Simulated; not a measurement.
# BaB2O5CuPd, r2SCAN0: a self-consistent calculation at fixed positions

Program: an electronic-structure code (development build), plane waves with its own PAW datasets. The cell is a crystal's, with a point defect. It was generated, and needn't be a real material.

## Input

Lengths are in Å, energies in eV and positions fractional. Keys for the starting density, mixing and convergence are left out.

```yaml
crystal:
  lattice:
    - [3.498446, 4.928666, 0.033223]
    - [3.473588, -4.911077, -0.022318]
    - [0.449989, -0.022774, -4.252352]
  atoms:
    - { symbol: Ba, position: [0.998308, 0.011058, 0.015224] }
    - { symbol: B, position: [0.495543, 0.860013, 0.603224] }
    - { symbol: B, position: [0.136019, 0.521629, 0.387242] }
    - { symbol: O, position: [0.241672, 0.774197, 0.502163] }
    - { symbol: O, position: [0.531123, 0.073314, 0.758572] }
    - { symbol: O, position: [0.914616, 0.456532, 0.231406] }
    - { symbol: O, position: [0.665213, 0.760718, 0.524996] }
    - { symbol: O, position: [0.239391, 0.332931, 0.486802] }
    - { symbol: Cu, position: [0.59858, 0.407505, 0.499691] }
    - { symbol: Pd, position: [0.425354, 0.675973, 0.143023] }
kpoints:
  mp_grid: { grid: [2, 2, 3], shift: [0, 0, 0] }
magnetization:
  spin_polarized: false
scf:
  occupations: { method: fermi_dirac }
hamiltonian:
  pseudopotentials: { kind: paw }
  xc: r2scan0
basis:
  ecutwfc: 500
```

## Result

The hybrid ran on the mesh above. Its free energy and density were then corrected to a 3×3×4 mesh, by adding the change that an r2SCAN run showed between the two meshes.

- Free energy: -22734.4521 eV per cell, -2273.4452 eV per atom (its zero depends on the PAW datasets)
- Valence electrons: 83
- k-points at the start of the run: 8
- Spin: not polarised

Electrons near each atom are the smooth valence density's integral over a sphere (radii in Å: Ba 1.40, B 1.15, O 0.95, Cu 1.40, Pd 1.40). The spheres may overlap, only waves up to 11 Å⁻¹ are summed, and the values aren't ionic charges.

| Atom | Electrons |
|---|---|
| Ba 1 | 7.25 |
| B 2 | 4.57 |
| B 3 | 4.27 |
| O 4 | 5.87 |
| O 5 | 5.77 |
| O 6 | 5.75 |
| O 7 | 5.87 |
| O 8 | 5.75 |
| Cu 9 | 18.47 |
| Pd 10 | 17.68 |

Long-wave Fourier components of the smooth valence density, as its integral over the cell times exp(-iG·r), in electrons:

| h k l | d, Å | Re | Im |
|---|---|---|---|
| 1 0 0 | 5.685 | -24.8 | -1.10 |
| 0 1 0 | 5.652 | -17.4 | 8.19 |
| 1 -1 0 | 4.920 | 2.51 | 4.80 |
| 0 0 1 | 4.253 | -19.5 | -11.4 |
| 0 1 1 | 3.557 | 23.4 | 24.1 |
| 1 0 1 | 3.541 | 7.50 | -8.09 |
| 1 1 0 | 3.467 | 17.2 | -9.51 |
| 1 0 -1 | 3.284 | 16.2 | -3.48 |
| 0 1 -1 | 3.259 | 6.39 | -6.04 |
| 1 -1 -1 | 3.235 | -13.9 | 16.1 |
| 1 -1 1 | 3.200 | 5.08 | 16.0 |
| 2 -1 0 | 2.972 | 11.8 | 4.01 |
| 1 -2 0 | 2.958 | 16.1 | 9.53 |
| 2 0 0 | 2.842 | 10.5 | -7.96 |

This state isn't known to be the ground state.
